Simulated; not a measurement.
# Mg4Fe2, PBE: a self-consistent calculation at fixed positions

Program: an electronic-structure code (development build), plane waves with its own PAW datasets. The cell is a known structure type with other elements put in, then strained and with its atoms displaced. It was generated, and needn't be a real material.

## Input

Lengths are in Å, energies in eV and positions fractional. Keys for the starting density, mixing and convergence are left out.

```yaml
crystal:
  lattice:
    - [3.531451, -0.014798, 0.019127]
    - [-0.014798, 3.395955, 0.047209]
    - [0.039024, 0.096317, 7.127054]
  atoms:
    - { symbol: Mg, position: [0.997454, 0.99164, 0.990962] }
    - { symbol: Mg, position: [0.456705, 0.539112, 0.992302] }
    - { symbol: Mg, position: [0.528448, 0.013084, 0.617813] }
    - { symbol: Mg, position: [0.01831, 0.542624, 0.386146] }
    - { symbol: Fe, position: [0.483129, 0.036082, 0.270448] }
    - { symbol: Fe, position: [0.965931, 0.518498, 0.719137] }
kpoints:
  mp_grid: { grid: [5, 5, 3], shift: [0.5, 0.0, 0.5] }
magnetization:
  spin_polarized: false
scf:
  occupations: { method: fermi_dirac }
  lower_state_search: "off"
hamiltonian:
  pseudopotentials: { kind: paw }
  xc: pbe
basis:
  ecutwfc: 420
```

## Result

- Free energy: -16650.9025 eV per cell, -2775.1504 eV per atom (its zero depends on the PAW datasets)
- Energy extrapolated to zero smearing: -16650.8089 eV per cell
- Valence electrons: 72
- k-points at the start of the run: 38
- Spin: not polarised

Electrons near each atom are the smooth valence density's integral over a sphere (radii in Å: Mg 1.40, Fe 1.40). The spheres may overlap, only waves up to 11 Å⁻¹ are summed, and the values aren't ionic charges.

| Atom | Electrons |
|---|---|
| Mg 1 | 9.52 |
| Mg 2 | 9.53 |
| Mg 3 | 9.40 |
| Mg 4 | 9.37 |
| Fe 5 | 15.71 |
| Fe 6 | 15.81 |

Long-wave Fourier components of the smooth valence density, as its integral over the cell times exp(-iG·r), in electrons:

| h k l | d, Å | Re | Im |
|---|---|---|---|
| 0 0 1 | 7.125 | -0.14 | 0.99 |
| 0 0 2 | 3.562 | -6.83 | 0.00 |
| 1 0 0 | 3.531 | 0.15 | -0.12 |
| 0 1 0 | 3.395 | 0.22 | 2.30 |
| 1 0 1 | 3.178 | -5.74 | 11.1 |
| 1 0 -1 | 3.150 | 4.45 | -16.0 |
| 0 1 1 | 3.098 | -1.47 | -12.0 |
| 0 1 -1 | 3.033 | 3.28 | 14.2 |
| 1 0 2 | 2.522 | 4.28 | 4.14 |
| 1 0 -2 | 2.494 | -2.01 | -9.30 |
| 0 1 2 | 2.492 | -1.77 | -3.15 |
| 1 -1 0 | 2.458 | -19.7 | -3.95 |
| 1 1 0 | 2.437 | -19.1 | 4.87 |
| 0 1 -2 | 2.425 | 1.08 | 9.43 |

This state isn't known to be the ground state.
